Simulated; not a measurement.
# O4Mn2Cl5, PBE: a self-consistent calculation at fixed positions

Program: an electronic-structure code (development build), plane waves with its own PAW datasets. The cell is disordered. It was generated, and needn't be a real material.

## Input

Lengths are in Å, energies in eV and positions fractional. Keys for the starting density, mixing and convergence are left out.

```yaml
crystal:
  lattice:
    - [5.655035, -0.461439, -0.141795]
    - [1.278897, 7.144313, -0.600241]
    - [0.42606, -1.117644, 6.837623]
  atoms:
    - { symbol: O, position: [0.65154, 0.831789, 0.839837] }
    - { symbol: Mn, position: [0.155776, 0.836067, 0.678337] }
    - { symbol: Cl, position: [0.404676, 0.230008, 0.844307] }
    - { symbol: Cl, position: [0.676558, 0.789605, 0.423697] }
    - { symbol: Cl, position: [0.770742, 0.535144, 0.009271] }
    - { symbol: O, position: [0.533892, 0.014722, 0.176589] }
    - { symbol: Cl, position: [0.206125, 0.761048, 0.127093] }
    - { symbol: O, position: [0.833081, 0.153227, 0.988408] }
    - { symbol: O, position: [0.964316, 0.061458, 0.393909] }
    - { symbol: Mn, position: [0.219179, 0.385619, 0.319709] }
    - { symbol: Cl, position: [0.702378, 0.397307, 0.570091] }
kpoints:
  mp_grid: { grid: [3, 3, 3], shift: [0.0, 0.0, 0.5] }
magnetization:
  spin_polarized: false
scf:
  occupations: { method: fermi_dirac }
  lower_state_search: "off"
hamiltonian:
  pseudopotentials: { kind: paw }
  xc: pbe
basis:
  ecutwfc: 420
```

## Result

- Free energy: -15433.1757 eV per cell, -1403.0160 eV per atom (its zero depends on the PAW datasets)
- Energy extrapolated to zero smearing: -15432.4800 eV per cell
- Valence electrons: 89
- k-points at the start of the run: 14
- Spin: not polarised

Electrons near each atom are the smooth valence density's integral over a sphere (radii in Å: O 0.95, Mn 1.40, Cl 1.28). The spheres may overlap, only waves up to 11 Å⁻¹ are summed, and the values aren't ionic charges.

| Atom | Electrons |
|---|---|
| O 1 | 5.10 |
| Mn 2 | 13.36 |
| Cl 3 | 5.91 |
| Cl 4 | 5.87 |
| Cl 5 | 5.86 |
| O 6 | 5.07 |
| Cl 7 | 5.89 |
| O 8 | 5.08 |
| O 9 | 5.12 |
| Mn 10 | 13.38 |
| Cl 11 | 5.91 |

Long-wave Fourier components of the smooth valence density, as its integral over the cell times exp(-iG·r), in electrons:

| h k l | d, Å | Re | Im |
|---|---|---|---|
| 0 1 0 | 7.046 | 5.63 | 3.89 |
| 0 0 1 | 6.739 | -1.97 | -3.31 |
| 1 0 0 | 5.633 | 2.62 | -4.27 |
| 0 1 -1 | 5.566 | 12.5 | -8.80 |
| 1 1 0 | 4.661 | 1.76 | 4.69 |
| 1 0 1 | 4.489 | -11.3 | 6.19 |
| 0 1 1 | 4.384 | -8.13 | 5.52 |
| 1 -1 0 | 4.178 | 0.22 | 0.06 |
| 1 0 -1 | 4.173 | -1.87 | 8.30 |
| 1 1 -1 | 4.014 | -9.85 | -14.3 |
| 1 -1 1 | 3.907 | 12.2 | -5.06 |
| 1 1 1 | 3.676 | 1.07 | 13.5 |
| 0 2 0 | 3.523 | -6.67 | 19.9 |
| 0 2 -1 | 3.475 | 3.35 | -3.35 |

This state isn't known to be the ground state.
